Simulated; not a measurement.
# Er3NbSb4, r2SCAN +U: a self-consistent calculation at fixed positions

Program: an electronic-structure code (development build), plane waves with its own PAW datasets. The cell is a known structure type with other elements put in, at an estimated volume. It was generated, and needn't be a real material.

## Input

Lengths are in Å, energies in eV and positions fractional. Keys for the starting density, mixing and convergence are left out.

```yaml
crystal:
  lattice:
    - [6.2165276, 0.0, 0.0]
    - [0.0, 6.2165276, 0.0]
    - [0.0, 0.0, 6.2165276]
  atoms:
    - { symbol: Er, position: [0.5, 0.0, 0.0] }
    - { symbol: Er, position: [0.0, 0.5, 0.0] }
    - { symbol: Er, position: [0.0, 0.0, 0.5] }
    - { symbol: Nb, position: [0.0, 0.0, 0.0] }
    - { symbol: Sb, position: [0.2426, 0.2426, 0.2426] }
    - { symbol: Sb, position: [0.2426, 0.7574, 0.7574] }
    - { symbol: Sb, position: [0.7574, 0.7574, 0.2426] }
    - { symbol: Sb, position: [0.7574, 0.2426, 0.7574] }
kpoints:
  mp_grid: { grid: [3, 3, 3], shift: [0.5, 0.5, 0.5] }
magnetization:
  spin_polarized: true
scf:
  occupations: { method: gaussian, width: 0.0526 }
hamiltonian:
  pseudopotentials: { kind: paw }
  xc: r2scan
  hubbard:
    projectors: all-electron-ortho-atomic
    sites: [{ species: Er, l: f, u_eff: 6.28 }]
basis:
  ecutwfc: 500
```

## Result

- Free energy: -66855.3622 eV per cell, -8356.9203 eV per atom (its zero depends on the PAW datasets)
- Energy extrapolated to zero smearing: -66855.3620 eV per cell
- Valence electrons: 139
- k-points at the start of the run: 14 (the crystal's symmetry wasn't imposed)
- Spin: collinear
- Total spin moment of the cell: about 11.0 μB

Electrons near each atom are the smooth valence density's integral over a sphere (radii in Å: Er 1.40, Nb 1.40, Sb 1.40). The spheres may overlap, only waves up to 11 Å⁻¹ are summed, and the values aren't ionic charges. The spin moments are the program's own, from other spheres that don't overlap.

| Atom | Electrons | Spin moment, μB |
|---|---|---|
| Er 1 | 20.19 | 3.11 |
| Er 2 | 20.19 | 3.11 |
| Er 3 | 20.19 | 3.11 |
| Nb 4 | 11.68 | 0.79 |
| Sb 5 | 13.64 | -0.01 |
| Sb 6 | 13.64 | -0.01 |
| Sb 7 | 13.64 | -0.01 |
| Sb 8 | 13.64 | -0.01 |

Long-wave Fourier components of the smooth valence density, as its integral over the cell times exp(-iG·r), in electrons:

| h k l | d, Å | Re | Im |
|---|---|---|---|
| 0 0 1 | 6.216 | 32.8 | 0.00 |
| 0 1 0 | 6.216 | 32.8 | 0.00 |
| 1 0 0 | 6.216 | 32.8 | 0.00 |
| 0 1 1 | 4.396 | -7.96 | 0.00 |
| 0 1 -1 | 4.396 | -7.96 | 0.00 |
| 1 0 1 | 4.396 | -7.96 | 0.00 |
| 1 0 -1 | 4.396 | -7.96 | 0.00 |
| 1 1 0 | 4.396 | -7.96 | 0.00 |
| 1 -1 0 | 4.396 | -7.96 | 0.00 |
| 1 1 1 | 3.589 | -39.7 | 41.0 |
| 1 1 -1 | 3.589 | -39.7 | -41.0 |
| 1 -1 1 | 3.589 | -39.7 | -41.0 |
| 1 -1 -1 | 3.589 | -39.7 | 41.0 |
| 0 0 2 | 3.108 | 14.6 | 0.00 |

This state isn't known to be the ground state. An open f shell has many self-consistent states, and a run often ends in a higher one.
